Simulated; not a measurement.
# Ag5Sr, a composed functional: a self-consistent calculation at fixed positions

Program: an electronic-structure code (development build), plane waves with its own PAW datasets. The cell is disordered. It was generated, and needn't be a real material.

## Input

Lengths are in Å, energies in eV and positions fractional. Keys for the starting density, mixing and convergence are left out.

```yaml
crystal:
  lattice:
    - [4.29986, -0.450381, -0.647678]
    - [-0.537145, 5.964317, 1.198856]
    - [0.320868, -0.229645, 5.00372]
  atoms:
    - { symbol: Ag, position: [0.753209, 0.97704, 0.588119] }
    - { symbol: Ag, position: [0.585505, 0.752166, 0.15582] }
    - { symbol: Ag, position: [0.727779, 0.272757, 0.017256] }
    - { symbol: Sr, position: [0.15337, 0.636969, 0.680033] }
    - { symbol: Ag, position: [0.150276, 0.007846, 0.028781] }
    - { symbol: Ag, position: [0.544704, 0.359567, 0.484693] }
kpoints:
  mp_grid: { grid: [4, 3, 4], shift: [0.5, 0.5, 0.0] }
magnetization:
  spin_polarized: false
scf:
  occupations: { method: gaussian, width: 0.1668 }
  lower_state_search: "off"
hamiltonian:
  pseudopotentials: { kind: paw }
  xc: { exchange: { rpbe: 0.72, b88: 0.28 }, correlation: pbe }
basis:
  ecutwfc: 420
```

## Result

- Free energy: -41559.0536 eV per cell, -6926.5089 eV per atom (its zero depends on the PAW datasets)
- Energy extrapolated to zero smearing: -41559.0372 eV per cell
- Valence electrons: 105
- k-points at the start of the run: 24
- Spin: not polarised

Electrons near each atom are the smooth valence density's integral over a sphere (radii in Å: Ag 1.40, Sr 1.40). The spheres may overlap, only waves up to 11 Å⁻¹ are summed, and the values aren't ionic charges.

| Atom | Electrons |
|---|---|
| Ag 1 | 18.13 |
| Ag 2 | 18.15 |
| Ag 3 | 18.11 |
| Sr 4 | 8.13 |
| Ag 5 | 18.15 |
| Ag 6 | 18.15 |

Long-wave Fourier components of the smooth valence density, as its integral over the cell times exp(-iG·r), in electrons:

| h k l | d, Å | Re | Im |
|---|---|---|---|
| 0 1 0 | 5.911 | 15.6 | -5.37 |
| 0 0 1 | 4.960 | 8.14 | -4.69 |
| 1 0 0 | 4.263 | -17.1 | 24.9 |
| 0 1 1 | 4.072 | 15.6 | 3.03 |
| 1 -1 0 | 3.858 | 4.77 | -1.26 |
| 0 1 -1 | 3.575 | 6.41 | -1.87 |
| 1 0 -1 | 3.316 | 8.66 | -19.5 |
| 1 -1 -1 | 3.260 | -4.60 | 2.79 |
| 1 1 0 | 3.160 | 23.8 | 2.89 |
| 1 0 1 | 3.155 | 12.7 | 5.12 |
| 0 2 0 | 2.955 | -3.10 | 14.0 |
| 1 -1 1 | 2.868 | -6.50 | -14.6 |
| 1 1 1 | 2.706 | -13.3 | -31.2 |
| 1 -2 0 | 2.706 | 34.4 | -0.75 |

This state isn't known to be the ground state.
